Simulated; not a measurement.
# Na2Cl6Pt, a composed functional: a self-consistent calculation at fixed positions

Program: an electronic-structure code (development build), plane waves with its own PAW datasets. The cell is a crystal's, with a point defect. It was generated, and needn't be a real material.

## Input

Lengths are in Å, energies in eV and positions fractional. Keys for the starting density, mixing and convergence are left out.

```yaml
crystal:
  lattice:
    - [-0.026509, 4.571068, 4.548382]
    - [4.502136, -0.015956, 4.537829]
    - [4.492694, 4.551073, -0.006514]
  atoms:
    - { symbol: Na, position: [0.252442, 0.265289, 0.247649] }
    - { symbol: Na, position: [0.750331, 0.759918, 0.749314] }
    - { symbol: Cl, position: [0.002342, 0.97857, 0.014002] }
    - { symbol: Cl, position: [0.766534, 0.23224, 0.238486] }
    - { symbol: Pt, position: [0.231398, 0.751849, 0.24806] }
    - { symbol: Cl, position: [0.241329, 0.763776, 0.759351] }
    - { symbol: Cl, position: [0.770901, 0.228802, 0.768274] }
    - { symbol: Cl, position: [0.222319, 0.238692, 0.766384] }
    - { symbol: Cl, position: [0.754341, 0.778971, 0.246052] }
kpoints:
  mp_grid: { grid: [2, 2, 2], shift: [0, 0, 0] }
magnetization:
  spin_polarized: false
scf:
  occupations: { method: fermi_dirac, width: 0.0804 }
hamiltonian:
  pseudopotentials: { kind: paw }
  xc:
    exchange: pbe
    correlation: pbe
    exx: { coeff: 0.288, omega: 0.19 }
basis:
  ecutwfc: 420
```

## Result

The hybrid ran on the mesh above. Its free energy and density were then corrected to a 4×4×4 mesh, by adding the change that a PBE run showed between the two meshes.

- Free energy: -21978.1920 eV per cell, -2442.0213 eV per atom (its zero depends on the PAW datasets)
- Valence electrons: 78
- k-points at the start of the run: 8
- Spin: not polarised

Electrons near each atom are the smooth valence density's integral over a sphere (radii in Å: Na 1.40, Cl 1.28, Pt 1.40). The spheres may overlap, only waves up to 11 Å⁻¹ are summed, and the values aren't ionic charges.

| Atom | Electrons |
|---|---|
| Na 1 | 8.13 |
| Na 2 | 8.13 |
| Cl 3 | 6.99 |
| Cl 4 | 6.27 |
| Pt 5 | 17.13 |
| Cl 6 | 6.28 |
| Cl 7 | 6.38 |
| Cl 8 | 6.27 |
| Cl 9 | 6.34 |

Long-wave Fourier components of the smooth valence density, as its integral over the cell times exp(-iG·r), in electrons:

| h k l | d, Å | Re | Im |
|---|---|---|---|
| 1 0 0 | 5.266 | 9.77 | -9.49 |
| 0 1 0 | 5.250 | 8.46 | 10.1 |
| 0 0 1 | 5.236 | 7.69 | -9.94 |
| 1 1 1 | 5.226 | 10.8 | -9.38 |
| 1 0 1 | 4.569 | -9.22 | -1.10 |
| 1 1 0 | 4.546 | 9.50 | 3.15 |
| 0 1 1 | 4.511 | 9.32 | 0.24 |
| 2 1 1 | 3.224 | 2.06 | -3.74 |
| 1 -1 0 | 3.223 | 1.60 | 1.01 |
| 0 1 -1 | 3.221 | 1.46 | -0.76 |
| 1 0 -1 | 3.208 | 17.3 | 0.53 |
| 1 1 2 | 3.197 | 1.61 | -2.44 |
| 1 2 1 | 3.196 | 17.3 | 0.24 |
| 2 0 1 | 2.758 | 0.52 | 6.72 |

This state isn't known to be the ground state.
